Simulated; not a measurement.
# Cl8Pa2, PBEsol: a self-consistent calculation at fixed positions

Program: an electronic-structure code (development build), plane waves with its own PAW datasets. The cell is a known structure type with other elements put in, at an estimated volume. It was generated, and needn't be a real material.

## Input

Lengths are in Å, energies in eV and positions fractional. Keys for the starting density, mixing and convergence are left out.

```yaml
crystal:
  lattice:
    - [-4.276846, 4.276846, 3.856626]
    - [4.276846, -4.276846, 3.856626]
    - [4.276846, 4.276846, -3.856626]
  atoms:
    - { symbol: Cl, position: [0.361, 0.804, 0.557] }
    - { symbol: Cl, position: [0.804, 0.747, 0.443] }
    - { symbol: Cl, position: [0.747, 0.804, 0.943] }
    - { symbol: Cl, position: [0.804, 0.361, 0.057] }
    - { symbol: Cl, position: [0.639, 0.196, 0.443] }
    - { symbol: Cl, position: [0.196, 0.639, 0.943] }
    - { symbol: Cl, position: [0.253, 0.196, 0.057] }
    - { symbol: Cl, position: [0.196, 0.253, 0.557] }
    - { symbol: Pa, position: [0.125, 0.875, 0.25] }
    - { symbol: Pa, position: [0.875, 0.125, 0.75] }
kpoints:
  mp_grid: { grid: [3, 3, 3], shift: [0.0, 0.0, 0.0] }
magnetization:
  spin_polarized: false
scf:
  occupations: { method: fermi_dirac }
  lower_state_search: "off"
hamiltonian:
  pseudopotentials: { kind: paw }
  xc: pbesol
basis:
  ecutwfc: 420
```

## Result

- Free energy: -35438.3277 eV per cell, -3543.8328 eV per atom (its zero depends on the PAW datasets)
- Energy extrapolated to zero smearing: -35438.0310 eV per cell
- Valence electrons: 82
- k-points at the start of the run: 6
- Spin: not polarised

Electrons near each atom are the smooth valence density's integral over a sphere (radii in Å: Cl 1.28, Pa 1.40). The spheres may overlap, only waves up to 11 Å⁻¹ are summed, and the values aren't ionic charges.

| Atom | Electrons |
|---|---|
| Cl 1 | 6.21 |
| Cl 2 | 6.21 |
| Cl 3 | 6.21 |
| Cl 4 | 6.21 |
| Cl 5 | 6.21 |
| Cl 6 | 6.21 |
| Cl 7 | 6.21 |
| Cl 8 | 6.21 |
| Pa 9 | 9.59 |
| Pa 10 | 9.59 |

Long-wave Fourier components of the smooth valence density, as its integral over the cell times exp(-iG·r), in electrons:

| h k l | d, Å | Re | Im |
|---|---|---|---|
| 0 1 0 | 5.728 | 13.2 | 0.00 |
| 0 1 -1 | 5.728 | -13.2 | 0.00 |
| 1 0 0 | 5.728 | 13.2 | 0.00 |
| 1 0 -1 | 5.728 | 13.2 | 0.00 |
| 1 -1 1 | 4.277 | -19.5 | 0.00 |
| 1 -1 -1 | 4.277 | 19.5 | 0.00 |
| 0 1 1 | 3.427 | -1.46 | 0.00 |
| 0 1 -2 | 3.427 | 1.46 | 0.00 |
| 1 0 1 | 3.427 | 1.46 | 0.00 |
| 1 0 -2 | 3.427 | 1.46 | 0.00 |
| 1 -2 0 | 3.427 | 1.46 | 0.00 |
| 1 -2 1 | 3.427 | 1.46 | 0.00 |
| 2 -1 0 | 3.427 | 1.46 | 0.00 |
| 2 -1 -1 | 3.427 | -1.46 | 0.00 |

This state isn't known to be the ground state.
